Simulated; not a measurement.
# Ge8Ho4Pt4, PBE: a self-consistent calculation at fixed positions

Program: an electronic-structure code (development build), plane waves with its own PAW datasets. The cell is strained, with displaced atoms. It was generated, and needn't be a real material.

## Input

Lengths are in Å, energies in eV and positions fractional. Keys for the starting density, mixing and convergence are left out.

```yaml
crystal:
  lattice:
    - [-0.045286, -0.028501, 8.757325]
    - [4.24974, -0.035759, -0.022412]
    - [2.079885, 8.358079, -4.416545]
  atoms:
    - { symbol: Ge, position: [0.634047, 0.21118, 0.588814] }
    - { symbol: Ge, position: [0.048667, 0.800615, 0.410967] }
    - { symbol: Ge, position: [0.361245, 0.778986, 0.412058] }
    - { symbol: Ge, position: [0.952884, 0.206652, 0.592476] }
    - { symbol: Ge, position: [0.071356, 0.424809, 0.14601] }
    - { symbol: Ge, position: [0.929869, 0.572306, 0.850396] }
    - { symbol: Ho, position: [0.703096, 0.808597, 0.400055] }
    - { symbol: Ho, position: [0.29504, 0.20914, 0.593246] }
    - { symbol: Ho, position: [0.268686, 0.994397, 0.999375] }
    - { symbol: Ho, position: [0.730603, 0.996456, 0.998436] }
    - { symbol: Pt, position: [0.378489, 0.35618, 0.294134] }
    - { symbol: Pt, position: [0.089159, 0.655057, 0.708438] }
    - { symbol: Pt, position: [0.624741, 0.656548, 0.716745] }
    - { symbol: Pt, position: [0.903178, 0.364436, 0.290054] }
    - { symbol: Ge, position: [0.574682, 0.428457, 0.147557] }
    - { symbol: Ge, position: [0.427994, 0.576104, 0.852677] }
kpoints:
  mp_grid: { grid: [3, 4, 2], shift: [0.5, 0.0, 0.0] }
magnetization:
  spin_polarized: false
scf:
  occupations: { method: fermi_dirac }
  lower_state_search: "off"
hamiltonian:
  pseudopotentials: { kind: paw }
  xc: pbe
basis:
  ecutwfc: 420
```

## Result

- Free energy: -129732.4915 eV per cell, -8108.2807 eV per atom (its zero depends on the PAW datasets)
- Energy extrapolated to zero smearing: -129731.0970 eV per cell
- Valence electrons: 268
- k-points at the start of the run: 14
- Spin: not polarised

Electrons near each atom are the smooth valence density's integral over a sphere (radii in Å: Ge 1.40, Ho 1.40, Pt 1.40). The spheres may overlap, only waves up to 11 Å⁻¹ are summed, and the values aren't ionic charges.

| Atom | Electrons |
|---|---|
| Ge 1 | 13.17 |
| Ge 2 | 13.19 |
| Ge 3 | 13.21 |
| Ge 4 | 13.20 |
| Ge 5 | 13.13 |
| Ge 6 | 13.22 |
| Ho 7 | 19.02 |
| Ho 8 | 19.03 |
| Ho 9 | 18.85 |
| Ho 10 | 18.86 |
| Pt 11 | 17.27 |
| Pt 12 | 17.30 |
| Pt 13 | 17.25 |
| Pt 14 | 17.28 |
| Ge 15 | 13.15 |
| Ge 16 | 13.14 |

Long-wave Fourier components of the smooth valence density, as its integral over the cell times exp(-iG·r), in electrons:

| h k l | d, Å | Re | Im |
|---|---|---|---|
| 0 0 1 | 8.361 | -22.6 | 0.29 |
| 1 0 -1 | 7.779 | -5.28 | 0.58 |
| 1 0 0 | 7.737 | -3.72 | 0.57 |
| 1 0 -2 | 4.716 | -1.17 | -1.11 |
| 1 0 1 | 4.688 | -1.48 | 2.08 |
| 2 0 -1 | 4.378 | -26.3 | -2.94 |
| 0 0 2 | 4.180 | 2.51 | 1.97 |
| 0 1 0 | 4.135 | -19.4 | 2.15 |
| 0 1 1 | 4.102 | -19.0 | 2.99 |
| 2 0 -2 | 3.889 | -1.49 | 1.76 |
| 2 0 0 | 3.868 | -4.04 | -0.55 |
| 1 -1 -1 | 3.839 | -16.3 | -0.55 |
| 1 1 0 | 3.807 | -15.2 | 1.37 |
| 1 -1 0 | 3.505 | 3.12 | 0.88 |

This state isn't known to be the ground state.
